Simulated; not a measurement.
# Cu3NbS4, PBE: a self-consistent calculation at fixed positions

Program: an electronic-structure code (development build), plane waves with its own PAW datasets. The cell is strained, with displaced atoms. It was generated, and needn't be a real material.

## Input

Lengths are in Å, energies in eV and positions fractional. Keys for the starting density, mixing and convergence are left out.

```yaml
crystal:
  lattice:
    - [5.675901, 0.072557, 0.051113]
    - [0.072557, 5.443738, -0.174664]
    - [0.051113, -0.174664, 5.358208]
  atoms:
    - { symbol: Cu, position: [0.499244, 0.964675, 0.007944] }
    - { symbol: Cu, position: [0.98915, 0.517404, 0.990685] }
    - { symbol: Cu, position: [0.021547, 0.980296, 0.52276] }
    - { symbol: Nb, position: [0.982968, 0.022404, 0.013297] }
    - { symbol: S, position: [0.229971, 0.260647, 0.227604] }
    - { symbol: S, position: [0.254206, 0.748907, 0.754971] }
    - { symbol: S, position: [0.750574, 0.766136, 0.267005] }
    - { symbol: S, position: [0.750266, 0.250907, 0.745232] }
kpoints:
  mp_grid: { grid: [3, 4, 4], shift: [0.5, 0.5, 0.5] }
magnetization:
  spin_polarized: false
scf:
  occupations: { method: fermi_dirac }
  lower_state_search: "off"
hamiltonian:
  pseudopotentials: { kind: paw }
  xc: pbe
basis:
  ecutwfc: 420
```

## Result

- Free energy: -28040.4378 eV per cell, -3505.0547 eV per atom (its zero depends on the PAW datasets)
- Energy extrapolated to zero smearing: -28040.4377 eV per cell
- Valence electrons: 94
- k-points at the start of the run: 24
- Spin: not polarised

Electrons near each atom are the smooth valence density's integral over a sphere (radii in Å: Cu 1.40, Nb 1.40, S 1.32). The spheres may overlap, only waves up to 11 Å⁻¹ are summed, and the values aren't ionic charges.

| Atom | Electrons |
|---|---|
| Cu 1 | 18.65 |
| Cu 2 | 18.76 |
| Cu 3 | 18.77 |
| Nb 4 | 11.71 |
| S 5 | 5.49 |
| S 6 | 5.43 |
| S 7 | 5.42 |
| S 8 | 5.37 |

Long-wave Fourier components of the smooth valence density, as the integral over the cell of the density times exp(-iG·r), in electrons:

| h k l | d, Å | Re | Im |
|---|---|---|---|
| 1 0 0 | 5.674 | 28.2 | -0.08 |
| 0 1 0 | 5.434 | 27.2 | 6.37 |
| 0 0 1 | 5.349 | 27.7 | 1.85 |
| 1 1 0 | 3.978 | -6.99 | -3.38 |
| 0 1 -1 | 3.942 | -7.34 | 1.74 |
| 1 0 1 | 3.931 | -6.83 | 5.68 |
| 1 -1 0 | 3.872 | -7.70 | -0.21 |
| 1 0 -1 | 3.854 | -7.57 | 0.20 |
| 0 1 1 | 3.694 | -8.00 | 1.18 |
| 1 1 -1 | 3.245 | -37.3 | -16.1 |
| 1 -1 1 | 3.230 | -34.8 | -4.05 |
| 1 1 1 | 3.142 | -36.9 | 9.69 |
| 1 -1 -1 | 3.051 | -37.6 | 15.3 |
| 2 0 0 | 2.837 | 38.8 | -0.84 |

This state isn't known to be the ground state.
